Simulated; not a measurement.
# Ta2Se4Pb2, PBE: a self-consistent calculation at fixed positions

Program: an electronic-structure code (development build), plane waves with its own PAW datasets. The cell is strained, with displaced atoms. It was generated, and needn't be a real material.

## Input

Lengths are in Å, energies in eV and positions fractional. Keys for the starting density, mixing and convergence are left out.

```yaml
crystal:
  lattice:
    - [4.970465, 2.844944, 0.107374]
    - [-1.715521, 2.946614, 0.025259]
    - [3.454589, 0.092869, 9.481247]
  atoms:
    - { symbol: Ta, position: [0.419548, 0.249363, 0.500053] }
    - { symbol: Ta, position: [0.919762, 0.741485, 0.496613] }
    - { symbol: Se, position: [0.338902, 0.655699, 0.304172] }
    - { symbol: Se, position: [0.848664, 0.153404, 0.31861] }
    - { symbol: Se, position: [0.159841, 0.860181, 0.69922] }
    - { symbol: Se, position: [0.645928, 0.347565, 0.683517] }
    - { symbol: Pb, position: [0.002597, 0.018815, 0.010291] }
    - { symbol: Pb, position: [0.512241, 0.49374, 0.992609] }
kpoints:
  mp_grid: { grid: [4, 5, 2], shift: [0.0, 0.5, 0.5] }
magnetization:
  spin_polarized: false
scf:
  occupations: { method: fermi_dirac }
  lower_state_search: "off"
hamiltonian:
  pseudopotentials: { kind: paw }
  xc: pbe
basis:
  ecutwfc: 420
```

## Result

- Free energy: -65558.1607 eV per cell, -8194.7701 eV per atom (its zero depends on the PAW datasets)
- Energy extrapolated to zero smearing: -65558.1166 eV per cell
- Valence electrons: 118
- k-points at the start of the run: 20
- Spin: not polarised

Electrons near each atom are the smooth valence density's integral over a sphere (radii in Å: Ta 1.40, Se 1.40, Pb 1.40). The spheres may overlap, only waves up to 11 Å⁻¹ are summed, and the values aren't ionic charges.

| Atom | Electrons |
|---|---|
| Ta 1 | 11.19 |
| Ta 2 | 11.25 |
| Se 3 | 15.16 |
| Se 4 | 15.27 |
| Se 5 | 15.12 |
| Se 6 | 15.22 |
| Pb 7 | 11.99 |
| Pb 8 | 11.98 |

Long-wave Fourier components of the smooth valence density, as the integral over the cell of the density times exp(-iG·r), in electrons:

| h k l | d, Å | Re | Im |
|---|---|---|---|
| 0 0 1 | 9.435 | -20.7 | -0.29 |
| 1 0 1 | 5.534 | 0.47 | -3.39 |
| 1 0 0 | 5.423 | -0.25 | -0.52 |
| 0 0 2 | 4.717 | 0.88 | 0.71 |
| 1 0 2 | 4.313 | -0.13 | 5.44 |
| 1 0 -1 | 4.158 | -0.07 | 1.29 |
| 0 1 0 | 3.364 | 0.45 | -1.78 |
| 0 1 -1 | 3.346 | -0.63 | 0.42 |
| 1 0 3 | 3.205 | -0.49 | -3.89 |
| 0 0 3 | 3.145 | 42.2 | -1.90 |
| 1 0 -2 | 3.099 | 0.31 | 2.31 |
| 0 1 1 | 3.016 | 0.75 | 0.69 |
| 0 1 -2 | 2.979 | -0.20 | -2.85 |
| 1 -1 1 | 2.939 | 51.3 | 12.2 |

This state isn't known to be the ground state.
